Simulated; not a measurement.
# Hg2La2Ba2S6, LDA: a self-consistent calculation at fixed positions

Program: an electronic-structure code (development build), plane waves with its own PAW datasets. The cell is a known structure type with other elements put in, at an estimated volume. It was generated, and needn't be a real material.

## Input

Lengths are in Å, energies in eV and positions fractional. Keys for the starting density, mixing and convergence are left out.

```yaml
crystal:
  lattice:
    - [4.252704, 0.0, 0.0]
    - [2.126352, -7.600348, 0.0]
    - [0.0, 0.0, -11.022895]
  atoms:
    - { symbol: Hg, position: [0.45581, 0.08838, 0.75] }
    - { symbol: Hg, position: [0.54419, 0.91162, 0.25] }
    - { symbol: La, position: [0.0, 0.0, 0.0] }
    - { symbol: La, position: [0.0, 0.0, 0.5] }
    - { symbol: Ba, position: [0.74254, 0.51492, 0.75] }
    - { symbol: Ba, position: [0.25746, 0.48508, 0.25] }
    - { symbol: S, position: [0.37349, 0.25302, 0.9474] }
    - { symbol: S, position: [0.62651, 0.74698, 0.4474] }
    - { symbol: S, position: [0.62651, 0.74698, 0.0526] }
    - { symbol: S, position: [0.37349, 0.25302, 0.5526] }
    - { symbol: S, position: [0.06187, 0.87626, 0.75] }
    - { symbol: S, position: [0.93813, 0.12374, 0.25] }
kpoints:
  mp_grid: { grid: [5, 3, 2], shift: [0.5, 0.5, 0.5] }
magnetization:
  spin_polarized: false
scf:
  occupations: { method: fermi_dirac }
  lower_state_search: "off"
hamiltonian:
  pseudopotentials: { kind: paw }
  xc: lda
basis:
  ecutwfc: 420
```

## Result

- Free energy: -55990.0450 eV per cell, -4665.8371 eV per atom (its zero depends on the PAW datasets)
- Energy extrapolated to zero smearing: -55989.9455 eV per cell
- Valence electrons: 118
- k-points at the start of the run: 8
- Spin: not polarised

Electrons near each atom are the smooth valence density's integral over a sphere (radii in Å: Hg 1.40, La 1.40, Ba 1.40, S 1.32). The spheres may overlap, only waves up to 11 Å⁻¹ are summed, and the values aren't ionic charges.

| Atom | Electrons |
|---|---|
| Hg 1 | 18.72 |
| Hg 2 | 18.72 |
| La 3 | 8.19 |
| La 4 | 8.19 |
| Ba 5 | 7.28 |
| Ba 6 | 7.28 |
| S 7 | 5.28 |
| S 8 | 5.28 |
| S 9 | 5.28 |
| S 10 | 5.28 |
| S 11 | 5.30 |
| S 12 | 5.30 |

Long-wave Fourier components of the smooth valence density, as its integral over the cell times exp(-iG·r), in electrons:

| h k l | d, Å | Re | Im |
|---|---|---|---|
| 0 1 0 | 7.600 | 40.6 | 0.00 |
| 0 1 1 | 6.257 | 16.8 | 0.00 |
| 0 1 -1 | 6.257 | -16.8 | 0.00 |
| 0 0 2 | 5.511 | -26.7 | 0.00 |
| 0 1 2 | 4.462 | -8.70 | 0.00 |
| 0 1 -2 | 4.462 | -8.70 | 0.00 |
| 1 0 0 | 4.095 | -21.6 | 0.00 |
| 1 1 0 | 4.095 | -21.6 | 0.00 |
| 1 0 1 | 3.839 | 4.65 | 0.00 |
| 1 0 -1 | 3.839 | -4.65 | 0.00 |
| 1 1 1 | 3.839 | -4.65 | 0.00 |
| 1 1 -1 | 3.839 | 4.65 | 0.00 |
| 0 2 0 | 3.800 | 19.2 | 0.00 |
| 0 2 1 | 3.593 | 20.0 | 0.00 |

This state isn't known to be the ground state.
